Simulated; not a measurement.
# O2H2Li2, r2SCAN0: a self-consistent calculation at fixed positions

Program: an electronic-structure code (development build), plane waves with its own PAW datasets. The cell is strained, with displaced atoms. It was generated, and needn't be a real material.

## Input

Lengths are in Å, energies in eV and positions fractional. Keys for the starting density, mixing and convergence are left out.

```yaml
crystal:
  lattice:
    - [3.611083, -0.05476, 0.015943]
    - [-0.05476, 3.603654, -0.017675]
    - [0.019485, -0.021603, 4.425654]
  atoms:
    - { symbol: O, position: [0.990048, 0.475918, 0.194606] }
    - { symbol: O, position: [0.504244, 0.992721, 0.824069] }
    - { symbol: H, position: [0.983098, 0.48506, 0.412764] }
    - { symbol: H, position: [0.504798, 0.010377, 0.590421] }
    - { symbol: Li, position: [0.97471, 0.00446, 0.015213] }
    - { symbol: Li, position: [0.498318, 0.50873, 0.991396] }
kpoints:
  mp_grid: { grid: [3, 3, 3], shift: [0, 0, 0] }
magnetization:
  spin_polarized: false
scf:
  occupations: { method: cold, width: 0.1267 }
hamiltonian:
  pseudopotentials: { kind: paw }
  xc: r2scan0
basis:
  ecutwfc: 500
```

## Result

The hybrid ran on the mesh above. Its free energy and density were then corrected to a 5×5×4 mesh, by adding the change that an r2SCAN run showed between the two meshes.

- Free energy: -1582.9364 eV per cell, -263.8227 eV per atom (its zero depends on the PAW datasets)
- Valence electrons: 20
- k-points at the start of the run: 14
- Spin: not polarised

Electrons near each atom are the smooth valence density's integral over a sphere (radii in Å: O 0.95, H 0.66, Li 1.40). The spheres may overlap, only waves up to 11 Å⁻¹ are summed, and the values aren't ionic charges.

| Atom | Electrons |
|---|---|
| O 1 | 5.90 |
| O 2 | 5.84 |
| H 3 | 1.06 |
| H 4 | 0.89 |
| Li 5 | 3.70 |
| Li 6 | 3.60 |

Long-wave Fourier components of the smooth valence density, as its integral over the cell times exp(-iG·r), in electrons:

| h k l | d, Å | Re | Im |
|---|---|---|---|
| 0 0 1 | 4.425 | 7.71 | -0.35 |
| 1 0 0 | 3.610 | -0.02 | 0.84 |
| 0 1 0 | 3.602 | 0.05 | -0.58 |
| 1 0 1 | 2.809 | -0.31 | -8.56 |
| 0 1 -1 | 2.807 | 1.34 | -8.39 |
| 1 0 -1 | 2.785 | -0.70 | 9.24 |
| 0 1 1 | 2.781 | -0.35 | 8.25 |
| 1 -1 0 | 2.589 | -5.53 | 1.08 |
| 1 1 0 | 2.512 | -5.22 | -0.81 |
| 1 -1 1 | 2.248 | 1.11 | 0.74 |
| 1 -1 -1 | 2.222 | 0.95 | 0.52 |
| 0 0 2 | 2.213 | -1.34 | 0.43 |
| 1 1 -1 | 2.185 | 1.75 | -0.13 |
| 1 1 1 | 2.184 | 0.42 | -0.07 |

This state isn't known to be the ground state.
